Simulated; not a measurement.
# Hg2P2S2, a composed functional: a self-consistent calculation at fixed positions

Program: an electronic-structure code (development build), plane waves with its own PAW datasets. The cell is a known structure type with other elements put in, at an estimated volume, with no exact symmetry. It was generated, and needn't be a real material.

## Input

Lengths are in Å, energies in eV and positions fractional. Keys for the starting density, mixing and convergence are left out.

```yaml
crystal:
  lattice:
    - [0.02489752, 0.0150478, 5.09327854]
    - [3.7983098, -0.03401363, 0.01811585]
    - [1.82793867, 6.26570451, -2.51866409]
  atoms:
    - { symbol: Hg, position: [0.606452, 0.921654, 0.240717] }
    - { symbol: Hg, position: [0.340028, 0.035963, 0.721031] }
    - { symbol: P, position: [0.352155, 0.383435, 0.985778] }
    - { symbol: P, position: [0.766061, 0.43754, 0.024784] }
    - { symbol: S, position: [0.22799, 0.765448, 0.454249] }
    - { symbol: S, position: [0.755813, 0.215796, 0.583105] }
kpoints:
  mp_grid: { grid: [4, 5, 3], shift: [0.0, 0.5, 0.0] }
magnetization:
  spin_polarized: false
scf:
  occupations: { method: fermi_dirac }
  lower_state_search: "off"
hamiltonian:
  pseudopotentials: { kind: paw }
  xc: { exchange: pbe, correlation: pbe }
basis:
  ecutwfc: 420
```

## Result

- Free energy: -30937.2595 eV per cell, -5156.2099 eV per atom (its zero depends on the PAW datasets)
- Energy extrapolated to zero smearing: -30937.2019 eV per cell
- Valence electrons: 62
- k-points at the start of the run: 31
- Spin: not polarised

Electrons near each atom are the smooth valence density's integral over a sphere (radii in Å: Hg 1.40, P 1.39, S 1.32). The spheres may overlap, only waves up to 11 Å⁻¹ are summed, and the values aren't ionic charges.

| Atom | Electrons |
|---|---|
| Hg 1 | 18.81 |
| Hg 2 | 18.82 |
| P 3 | 5.15 |
| P 4 | 4.54 |
| S 5 | 5.30 |
| S 6 | 5.10 |

Long-wave Fourier components of the smooth valence density, as its integral over the cell times exp(-iG·r), in electrons:

| h k l | d, Å | Re | Im |
|---|---|---|---|
| 0 0 1 | 6.289 | -3.51 | 0.58 |
| 1 0 0 | 4.731 | -22.3 | -2.97 |
| 1 0 -1 | 4.711 | -22.3 | 0.15 |
| 0 1 0 | 3.654 | 23.5 | 0.99 |
| 0 1 1 | 3.617 | 5.73 | -0.39 |
| 1 0 1 | 3.247 | 16.4 | 6.28 |
| 1 0 -2 | 3.227 | 14.1 | -1.97 |
| 0 0 2 | 3.145 | -17.4 | -7.27 |
| 1 1 0 | 3.059 | -15.7 | -5.94 |
| 1 -1 -1 | 3.030 | -16.2 | 0.96 |
| 0 1 -1 | 2.841 | -14.6 | -2.26 |
| 0 1 2 | 2.789 | -26.1 | -9.04 |
| 1 1 -1 | 2.763 | -12.4 | -2.38 |
| 1 -1 0 | 2.750 | -11.9 | -1.32 |

This state isn't known to be the ground state.
